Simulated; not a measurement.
# O2Er2I2, PBE +U with spin-orbit coupling: a self-consistent calculation at fixed positions

Program: an electronic-structure code (development build), plane waves with its own PAW datasets. The cell is a known structure type with other elements put in, at an estimated volume. It was generated, and needn't be a real material.

## Input

Lengths are in Å, energies in eV and positions fractional. Keys for the starting density, mixing and convergence are left out.

```yaml
crystal:
  lattice:
    - [4.099257, 0.0, 0.0]
    - [0.0, 4.099257, 0.0]
    - [0.0, 0.0, 9.302511]
  atoms:
    - { symbol: O, position: [0.0, 0.0, 0.0] }
    - { symbol: O, position: [0.5, 0.5, 0.0] }
    - { symbol: Er, position: [0.0, 0.5, 0.1311], spin: 3, spin_axis: [0.0, 0.0, 1.0] }
    - { symbol: Er, position: [0.5, 0.0, 0.8689], spin: -3, spin_axis: [0.0, 0.0, 1.0] }
    - { symbol: I, position: [0.0, 0.5, 0.6699] }
    - { symbol: I, position: [0.5, 0.0, 0.3301] }
kpoints:
  mp_grid: { grid: [5, 5, 2], shift: [0.0, 0.0, 0.5] }
magnetization:
  noncollinear: true
  spin_orbit: true
scf:
  occupations: { method: gaussian, width: 0.0399 }
hamiltonian:
  pseudopotentials: { kind: paw_fr }
  xc: pbe
  hubbard:
    projectors: all-electron-ortho-atomic
    sites: [{ species: Er, l: f, u: 5.12, j: 0.43 }]
basis:
  ecutwfc: 420
```

## Result

- Free energy: -40379.8813 eV per cell, -6729.9802 eV per atom (its zero depends on the PAW datasets)
- Energy extrapolated to zero smearing: -40379.8813 eV per cell
- Valence electrons: 90
- k-points at the start of the run: 50 (the crystal's symmetry wasn't imposed)
- Spin: spinor wavefunctions
- Total spin moment of the cell: about (0.8, -0.8, 0.0) μB

Electrons near each atom are the smooth valence density's integral over a sphere (radii in Å: O 0.95, Er 1.40, I 1.40). The spheres may overlap, only waves up to 11 Å⁻¹ are summed, and the values aren't ionic charges. The spin moments are the program's own, under a smooth weight round each atom that overlaps its neighbours', so an atom can show some of a neighbour's spin and they needn't add up to the total.

| Atom | Electrons | Spin moment (x, y, z), μB |
|---|---|---|
| O 1 | 5.63 | 0.01, -0.01, 0.00 |
| O 2 | 5.63 | 0.01, -0.01, 0.00 |
| Er 3 | 19.65 | 0.37, -0.37, 2.20 |
| Er 4 | 19.65 | 0.37, -0.37, -2.20 |
| I 5 | 15.11 | 0.00, 0.00, 0.00 |
| I 6 | 15.11 | 0.00, 0.00, 0.00 |

Eigenvalues of the Hubbard occupation matrices (spin and orbital together):

- Er 3 4f: 0.01 0.01 0.02 1.00 1.00 1.00 1.00 1.00 1.00 1.00 1.00 1.00 1.00 1.00
- Er 4 4f: 0.01 0.01 0.02 1.00 1.00 1.00 1.00 1.00 1.00 1.00 1.00 1.00 1.00 1.00

Long-wave Fourier components of the smooth valence density, as the integral over the cell of the density times exp(-iG·r), in electrons:

| h k l | d, Å | Re | Im |
|---|---|---|---|
| 0 0 1 | 9.303 | 24.5 | 0.00 |
| 0 0 2 | 4.651 | -6.01 | 0.00 |
| 0 1 1 | 3.751 | 0.00 | 2.67 |
| 0 1 -1 | 3.751 | 0.00 | -2.67 |
| 1 0 1 | 3.751 | 0.00 | -2.67 |
| 1 0 -1 | 3.751 | 0.00 | 2.67 |
| 0 0 3 | 3.101 | 7.06 | 0.00 |
| 0 1 2 | 3.075 | -0.01 | 46.5 |
| 0 1 -2 | 3.075 | 0.01 | -46.5 |
| 1 0 2 | 3.075 | -0.01 | -46.5 |
| 1 0 -2 | 3.075 | 0.01 | 46.5 |
| 1 1 0 | 2.899 | -38.6 | 0.00 |
| 1 -1 0 | 2.899 | -38.6 | 0.01 |
| 1 1 1 | 2.767 | -0.80 | 0.00 |

This state isn't known to be the ground state. An open f shell has many self-consistent states, and a run often ends in a higher one.
